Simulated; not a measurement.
# YbP2Ni2, a composed functional: a self-consistent calculation at fixed positions

Program: an electronic-structure code (development build), plane waves with its own PAW datasets. The cell is strained, with displaced atoms. It was generated, and needn't be a real material.

## Input

Lengths are in Å, energies in eV and positions fractional. Keys for the starting density, mixing and convergence are left out.

```yaml
crystal:
  lattice:
    - [0.000693, 3.801744, -0.075413]
    - [3.69047, 0.000693, -0.017458]
    - [1.866816, 1.992944, -4.44902]
  atoms:
    - { symbol: Yb, position: [0.999965, 0.004085, 0.993855] }
    - { symbol: P, position: [0.383942, 0.366227, 0.255491] }
    - { symbol: P, position: [0.625166, 0.62481, 0.748412] }
    - { symbol: Ni, position: [0.759397, 0.259031, 0.481578] }
    - { symbol: Ni, position: [0.266173, 0.752127, 0.48479] }
kpoints:
  mp_grid: { grid: [3, 3, 3], shift: [0, 0, 0] }
magnetization:
  spin_polarized: false
scf:
  occupations: { method: methfessel_paxton, width: 0.0129 }
hamiltonian:
  pseudopotentials: { kind: paw }
  xc:
    exchange: pbe
    correlation: pbe
    exx: { coeff: 0.158, omega: 0.133 }
basis:
  ecutwfc: 420
```

## Result

The hybrid ran on the mesh above. Its free energy and density were then corrected to a 5×5×4 mesh, by adding the change that a PBE run showed between the two meshes.

- Free energy: -26986.8677 eV per cell, -5397.3735 eV per atom (its zero depends on the PAW datasets)
- Valence electrons: 70
- k-points at the start of the run: 14
- Spin: not polarised

Electrons near each atom are the smooth valence density's integral over a sphere (radii in Å: Yb 1.40, P 1.39, Ni 1.38). The spheres may overlap, only waves up to 11 Å⁻¹ are summed, and the values aren't ionic charges.

| Atom | Electrons |
|---|---|
| Yb 1 | 22.37 |
| P 2 | 5.72 |
| P 3 | 5.39 |
| Ni 4 | 18.70 |
| Ni 5 | 18.72 |

Long-wave Fourier components of the smooth valence density, as its integral over the cell times exp(-iG·r), in electrons:

| h k l | d, Å | Re | Im |
|---|---|---|---|
| 0 0 1 | 4.400 | -11.6 | -2.56 |
| 1 0 1 | 3.541 | 15.8 | 0.86 |
| 1 0 0 | 3.438 | 13.8 | 0.15 |
| 0 1 1 | 3.415 | 14.8 | 0.20 |
| 0 1 0 | 3.392 | 14.0 | -0.52 |
| 1 1 1 | 2.647 | -7.88 | 0.42 |
| 1 -1 0 | 2.647 | -7.84 | 1.41 |
| 1 0 2 | 2.369 | 14.3 | 0.88 |
| 0 1 2 | 2.307 | 14.7 | 0.70 |
| 1 1 2 | 2.304 | 36.9 | 2.96 |
| 1 -1 1 | 2.290 | 36.7 | 2.29 |
| 0 1 -1 | 2.286 | 15.4 | -0.92 |
| 1 0 -1 | 2.277 | 14.8 | -0.58 |
| 1 -1 -1 | 2.247 | 36.1 | -3.64 |

This state isn't known to be the ground state.
